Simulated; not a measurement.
# Si2Os4O8, r2SCAN: a self-consistent calculation at fixed positions

Program: an electronic-structure code (development build), plane waves with its own PAW datasets. The cell is a known structure type with other elements put in, at an estimated volume. It was generated, and needn't be a real material.

## Input

Lengths are in Å, energies in eV and positions fractional. Keys for the starting density, mixing and convergence are left out.

```yaml
crystal:
  lattice:
    - [0.0, 4.285728, 4.285728]
    - [4.285728, 0.0, 4.285728]
    - [4.285728, 4.285728, 0.0]
  atoms:
    - { symbol: Si, position: [0.125, 0.125, 0.125] }
    - { symbol: Si, position: [0.875, 0.875, 0.875] }
    - { symbol: Os, position: [0.5, 0.5, 0.5] }
    - { symbol: Os, position: [0.0, 0.5, 0.5] }
    - { symbol: Os, position: [0.5, 0.5, 0.0] }
    - { symbol: Os, position: [0.5, 0.0, 0.5] }
    - { symbol: O, position: [0.2466, 0.2466, 0.2466] }
    - { symbol: O, position: [0.2398, 0.7534, 0.7534] }
    - { symbol: O, position: [0.2466, 0.2466, 0.7602] }
    - { symbol: O, position: [0.7534, 0.2398, 0.7534] }
    - { symbol: O, position: [0.7602, 0.2466, 0.2466] }
    - { symbol: O, position: [0.7534, 0.7534, 0.7534] }
    - { symbol: O, position: [0.2466, 0.7602, 0.2466] }
    - { symbol: O, position: [0.7534, 0.7534, 0.2398] }
kpoints:
  mp_grid: { grid: [4, 4, 4], shift: [0.0, 0.0, 0.0] }
magnetization:
  spin_polarized: false
scf:
  occupations: { method: fermi_dirac }
  lower_state_search: "off"
hamiltonian:
  pseudopotentials: { kind: paw }
  xc: r2scan
basis:
  ecutwfc: 500
```

## Result

- Free energy: -51404.0482 eV per cell, -3671.7177 eV per atom (its zero depends on the PAW datasets)
- Energy extrapolated to zero smearing: -51403.8703 eV per cell
- Valence electrons: 120
- k-points at the start of the run: 8
- Spin: not polarised

Electrons near each atom are the smooth valence density's integral over a sphere (radii in Å: Si 1.40, Os 1.40, O 0.95). The spheres may overlap, only waves up to 11 Å⁻¹ are summed, and the values aren't ionic charges.

| Atom | Electrons |
|---|---|
| Si 1 | 4.72 |
| Si 2 | 4.72 |
| Os 3 | 14.85 |
| Os 4 | 14.85 |
| Os 5 | 14.85 |
| Os 6 | 14.85 |
| O 7 | 5.77 |
| O 8 | 5.77 |
| O 9 | 5.77 |
| O 10 | 5.77 |
| O 11 | 5.77 |
| O 12 | 5.77 |
| O 13 | 5.77 |
| O 14 | 5.77 |

Long-wave Fourier components of the smooth valence density, as its integral over the cell times exp(-iG·r), in electrons:

| h k l | d, Å | Re | Im |
|---|---|---|---|
| 0 0 1 | 4.949 | -20.9 | 0.00 |
| 0 1 0 | 4.949 | -20.9 | 0.00 |
| 1 0 0 | 4.949 | -20.9 | 0.00 |
| 1 1 1 | 4.949 | 20.9 | 0.00 |
| 0 1 -1 | 3.030 | 1.92 | 0.00 |
| 1 0 -1 | 3.030 | 1.92 | 0.00 |
| 1 1 2 | 3.030 | -1.92 | 0.00 |
| 1 2 1 | 3.030 | -1.92 | 0.00 |
| 1 -1 0 | 3.030 | 1.92 | 0.00 |
| 2 1 1 | 3.030 | -1.92 | 0.00 |
| 0 1 2 | 2.584 | -16.5 | 0.00 |
| 0 2 1 | 2.584 | -16.5 | 0.00 |
| 1 0 2 | 2.584 | -16.5 | 0.00 |
| 1 1 -1 | 2.584 | 16.5 | 0.00 |

This state isn't known to be the ground state.
